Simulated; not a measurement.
# BiIn2Sb2, PBE: a self-consistent calculation at fixed positions

Program: an electronic-structure code (development build), plane waves with its own PAW datasets. The cell is a known structure type with other elements put in, then strained and with its atoms displaced. It was generated, and needn't be a real material.

## Input

Lengths are in Å, energies in eV and positions fractional. Keys for the starting density, mixing and convergence are left out.

```yaml
crystal:
  lattice:
    - [-2.20737, 3.57286, 4.683211]
    - [4.501761, 0.022369, 0.024844]
    - [2.243178, 3.622774, -4.704601]
  atoms:
    - { symbol: Bi, position: [0.006189, 0.986291, 0.042697] }
    - { symbol: In, position: [0.726798, 0.236334, 0.28033] }
    - { symbol: In, position: [0.27301, 0.749292, 0.727113] }
    - { symbol: Sb, position: [0.746477, 0.527629, 0.668281] }
    - { symbol: Sb, position: [0.262213, 0.480329, 0.289962] }
kpoints:
  mp_grid: { grid: [3, 5, 3], shift: [0.5, 0.5, 0.0] }
magnetization:
  spin_polarized: false
scf:
  occupations: { method: fermi_dirac }
  lower_state_search: "off"
hamiltonian:
  pseudopotentials: { kind: paw }
  xc: pbe
basis:
  ecutwfc: 420
```

## Result

- Free energy: -36560.2067 eV per cell, -7312.0413 eV per atom (its zero depends on the PAW datasets)
- Energy extrapolated to zero smearing: -36560.1433 eV per cell
- Valence electrons: 71
- k-points at the start of the run: 23
- Spin: not polarised

Electrons near each atom are the smooth valence density's integral over a sphere (radii in Å: Bi 1.40, In 1.40, Sb 1.40). The spheres may overlap, only waves up to 11 Å⁻¹ are summed, and the values aren't ionic charges.

| Atom | Electrons |
|---|---|
| Bi 1 | 12.85 |
| In 2 | 11.34 |
| In 3 | 11.32 |
| Sb 4 | 13.00 |
| Sb 5 | 13.09 |

Long-wave Fourier components of the smooth valence density, as its integral over the cell times exp(-iG·r), in electrons:

| h k l | d, Å | Re | Im |
|---|---|---|---|
| 0 0 1 | 5.733 | -1.17 | -4.39 |
| 1 0 0 | 5.700 | 7.81 | -0.41 |
| 1 0 -1 | 4.706 | 13.6 | -1.41 |
| 0 1 0 | 4.078 | -10.6 | 1.47 |
| 1 -1 -1 | 4.044 | -6.10 | 4.21 |
| 0 1 1 | 3.833 | -3.39 | -1.64 |
| 1 -1 0 | 3.799 | -4.02 | -0.41 |
| 1 0 1 | 3.598 | 7.88 | -5.14 |
| 1 1 0 | 2.981 | 20.8 | 1.15 |
| 0 1 -1 | 2.974 | 30.7 | 2.29 |
| 1 -1 -2 | 2.963 | 29.7 | 0.64 |
| 2 -1 -1 | 2.938 | 18.9 | 0.93 |
| 1 0 -2 | 2.882 | 2.57 | 7.12 |
| 2 0 -1 | 2.870 | 18.4 | 0.64 |

This state isn't known to be the ground state.
